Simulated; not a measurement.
# K4As4Na2In2, PBE: a self-consistent calculation at fixed positions

Program: an electronic-structure code (development build), plane waves with its own PAW datasets. The cell is a known structure type with other elements put in, then strained and with its atoms displaced. It was generated, and needn't be a real material.

## Input

Lengths are in Å, energies in eV and positions fractional. Keys for the starting density, mixing and convergence are left out.

```yaml
crystal:
  lattice:
    - [-0.00377, -0.030879, 6.721561]
    - [6.852358, -0.027172, -0.003783]
    - [3.397626, 7.764874, -3.397375]
  atoms:
    - { symbol: K, position: [0.823578, 0.41912, 0.642488] }
    - { symbol: K, position: [0.186354, 0.577465, 0.353994] }
    - { symbol: K, position: [0.674138, 0.052118, 0.383747] }
    - { symbol: K, position: [0.355585, 0.940564, 0.655772] }
    - { symbol: As, position: [0.600278, 0.614911, 0.205927] }
    - { symbol: As, position: [0.409993, 0.373597, 0.807905] }
    - { symbol: As, position: [0.91442, 0.814784, 0.811805] }
    - { symbol: As, position: [0.104024, 0.183329, 0.210507] }
    - { symbol: Na, position: [0.239793, 0.961264, 0.995477] }
    - { symbol: Na, position: [0.725168, 0.021627, 0.981623] }
    - { symbol: In, position: [0.731725, 0.5141, 0.991491] }
    - { symbol: In, position: [0.193192, 0.517135, 0.957703] }
kpoints:
  mp_grid: { grid: [3, 3, 3], shift: [0.0, 0.0, 0.5] }
magnetization:
  spin_polarized: false
scf:
  occupations: { method: fermi_dirac }
  lower_state_search: "off"
hamiltonian:
  pseudopotentials: { kind: paw }
  xc: pbe
basis:
  ecutwfc: 420
```

## Result

- Free energy: -39748.9132 eV per cell, -3312.4094 eV per atom (its zero depends on the PAW datasets)
- Energy extrapolated to zero smearing: -39748.9095 eV per cell
- Valence electrons: 140
- k-points at the start of the run: 14
- Spin: not polarised

Electrons near each atom are the smooth valence density's integral over a sphere (radii in Å: K 1.40, As 1.40, Na 1.40, In 1.40). The spheres may overlap, only waves up to 11 Å⁻¹ are summed, and the values aren't ionic charges.

| Atom | Electrons |
|---|---|
| K 1 | 7.84 |
| K 2 | 7.83 |
| K 3 | 7.83 |
| K 4 | 7.84 |
| As 5 | 13.96 |
| As 6 | 14.06 |
| As 7 | 14.24 |
| As 8 | 13.93 |
| Na 9 | 8.38 |
| Na 10 | 8.35 |
| In 11 | 11.48 |
| In 12 | 11.56 |

Long-wave Fourier components of the smooth valence density, as the integral over the cell of the density times exp(-iG·r), in electrons:

| h k l | d, Å | Re | Im |
|---|---|---|---|
| 0 0 1 | 7.763 | 37.5 | 4.92 |
| 0 1 0 | 6.287 | -14.3 | 2.59 |
| 0 1 1 | 6.251 | -14.2 | 3.48 |
| 1 0 -1 | 6.189 | 2.83 | -0.36 |
| 1 0 0 | 6.148 | 0.06 | 0.51 |
| 1 -1 -1 | 4.801 | -4.34 | -0.23 |
| 1 1 0 | 4.795 | -1.32 | 0.55 |
| 0 1 -1 | 4.145 | -3.00 | 4.03 |
| 1 0 -2 | 4.119 | -2.26 | 2.28 |
| 0 1 2 | 4.114 | -0.66 | -0.32 |
| 1 1 -1 | 4.102 | 29.9 | 1.62 |
| 1 -1 -2 | 4.085 | -27.5 | -1.39 |
| 1 0 1 | 4.083 | 2.53 | -0.69 |
| 1 -1 0 | 4.082 | 18.3 | -2.30 |

This state isn't known to be the ground state.
